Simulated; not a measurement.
# CoN2C2S2, HSE06: a self-consistent calculation at fixed positions

Program: an electronic-structure code (development build), plane waves with its own PAW datasets. The cell is strained, with displaced atoms. It was generated, and needn't be a real material.

## Input

Lengths are in Å, energies in eV and positions fractional. Keys for the starting density, mixing and convergence are left out.

```yaml
crystal:
  lattice:
    - [0.014493, 3.805267, -0.050966]
    - [5.298613, -1.881899, -0.011408]
    - [1.778621, 0.087718, -5.837549]
  atoms:
    - { symbol: Co, position: [0.980584, 0.997191, 0.010599] }
    - { symbol: "N", position: [0.869413, 0.723836, 0.842425] }
    - { symbol: "N", position: [0.105348, 0.271583, 0.182102] }
    - { symbol: C, position: [0.7622, 0.514713, 0.749925] }
    - { symbol: C, position: [0.202047, 0.476164, 0.216602] }
    - { symbol: S, position: [0.627103, 0.248599, 0.749072] }
    - { symbol: S, position: [0.397067, 0.769852, 0.244437] }
kpoints:
  mp_grid: { grid: [4, 2, 2], shift: [0, 0, 0] }
magnetization:
  spin_polarized: false
scf:
  occupations: { method: fermi_dirac }
hamiltonian:
  pseudopotentials: { kind: paw }
  xc: hse06
basis:
  ecutwfc: 420
```

## Result

The hybrid ran on the mesh above. Its free energy and density were then corrected to a 5×4×3 mesh, by adding the change that a PBE run showed between the two meshes.

- Free energy: -8193.2208 eV per cell, -1170.4601 eV per atom (its zero depends on the PAW datasets)
- Valence electrons: 47
- k-points at the start of the run: 12
- Spin: not polarised

Electrons near each atom are the smooth valence density's integral over a sphere (radii in Å: Co 1.39, N 1.02, C 1.06, S 1.32). The spheres may overlap, only waves up to 11 Å⁻¹ are summed, and the values aren't ionic charges.

| Atom | Electrons |
|---|---|
| Co 1 | 16.55 |
| N 2 | 4.89 |
| N 3 | 5.34 |
| C 4 | 4.61 |
| C 5 | 4.87 |
| S 6 | 6.15 |
| S 7 | 5.71 |

Long-wave Fourier components of the smooth valence density, as its integral over the cell times exp(-iG·r), in electrons:

| h k l | d, Å | Re | Im |
|---|---|---|---|
| 0 0 1 | 5.823 | 20.6 | -1.22 |
| 0 1 0 | 5.065 | 7.98 | 0.12 |
| 0 1 1 | 4.552 | 13.5 | -0.75 |
| 1 -1 0 | 3.562 | 12.7 | 1.70 |
| 1 0 0 | 3.561 | 15.0 | 2.60 |
| 0 1 -1 | 3.358 | 12.8 | 2.15 |
| 1 0 1 | 3.231 | 2.94 | -0.05 |
| 1 -1 -1 | 3.152 | 0.86 | 2.05 |
| 1 -1 1 | 2.937 | 26.5 | 1.13 |
| 0 1 2 | 2.930 | 11.2 | 0.23 |
| 0 0 2 | 2.912 | -0.04 | -2.22 |
| 1 0 -1 | 2.876 | 25.4 | 3.08 |
| 0 2 1 | 2.626 | 12.2 | -0.02 |
| 1 1 1 | 2.551 | 6.43 | 2.00 |

This state isn't known to be the ground state.
